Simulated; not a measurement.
# Sn2N2Dy2, PBEsol: a self-consistent calculation at fixed positions

Program: an electronic-structure code (development build), plane waves with its own PAW datasets. The cell is a known structure type with other elements put in, at an estimated volume. It was generated, and needn't be a real material.

## Input

Lengths are in Å, energies in eV and positions fractional. Keys for the starting density, mixing and convergence are left out.

```yaml
crystal:
  lattice:
    - [4.341004, 0.0, 0.0]
    - [-2.170502, 3.759422, 0.0]
    - [0.0, 0.0, 7.171367]
  atoms:
    - { symbol: Sn, position: [0.3333, 0.6667, 0.48] }
    - { symbol: Sn, position: [0.6666, 0.3333, 0.98] }
    - { symbol: "N", position: [0.3333, 0.6667, 0.046] }
    - { symbol: "N", position: [0.6666, 0.3333, 0.546] }
    - { symbol: Dy, position: [0.0, 0.0, 0.0] }
    - { symbol: Dy, position: [0.0, 0.0, 0.5] }
kpoints:
  mp_grid: { grid: [5, 5, 3], shift: [0.0, 0.0, 0.5] }
magnetization:
  spin_polarized: false
scf:
  occupations: { method: fermi_dirac }
  lower_state_search: "off"
hamiltonian:
  pseudopotentials: { kind: paw }
  xc: pbesol
basis:
  ecutwfc: 420
```

## Result

- Free energy: -33635.3921 eV per cell, -5605.8987 eV per atom (its zero depends on the PAW datasets)
- Energy extrapolated to zero smearing: -33634.7474 eV per cell
- Valence electrons: 78
- k-points at the start of the run: 24
- Spin: not polarised

Electrons near each atom are the smooth valence density's integral over a sphere (radii in Å: Sn 1.40, N 1.02, Dy 1.40). The spheres may overlap, only waves up to 11 Å⁻¹ are summed, and the values aren't ionic charges.

| Atom | Electrons |
|---|---|
| Sn 1 | 12.58 |
| Sn 2 | 12.58 |
| N 3 | 4.54 |
| N 4 | 4.54 |
| Dy 5 | 18.42 |
| Dy 6 | 18.42 |

Long-wave Fourier components of the smooth valence density, as its integral over the cell times exp(-iG·r), in electrons:

| h k l | d, Å | Re | Im |
|---|---|---|---|
| 0 1 0 | 3.759 | 15.5 | 0.00 |
| 1 0 0 | 3.759 | 15.5 | 0.00 |
| 1 -1 0 | 3.759 | 15.5 | 0.00 |
| 0 0 2 | 3.586 | 53.1 | 0.45 |
| 0 1 1 | 3.330 | 3.73 | -9.09 |
| 0 1 -1 | 3.330 | -3.73 | -9.09 |
| 1 0 1 | 3.330 | -3.73 | 9.09 |
| 1 0 -1 | 3.330 | 3.73 | 9.09 |
| 1 -1 1 | 3.330 | 3.73 | -9.09 |
| 1 -1 -1 | 3.330 | -3.73 | -9.09 |
| 0 1 2 | 2.595 | 13.6 | -0.18 |
| 0 1 -2 | 2.595 | 13.6 | 0.18 |
| 1 0 2 | 2.595 | 13.6 | -0.18 |
| 1 0 -2 | 2.595 | 13.6 | 0.17 |

This state isn't known to be the ground state.
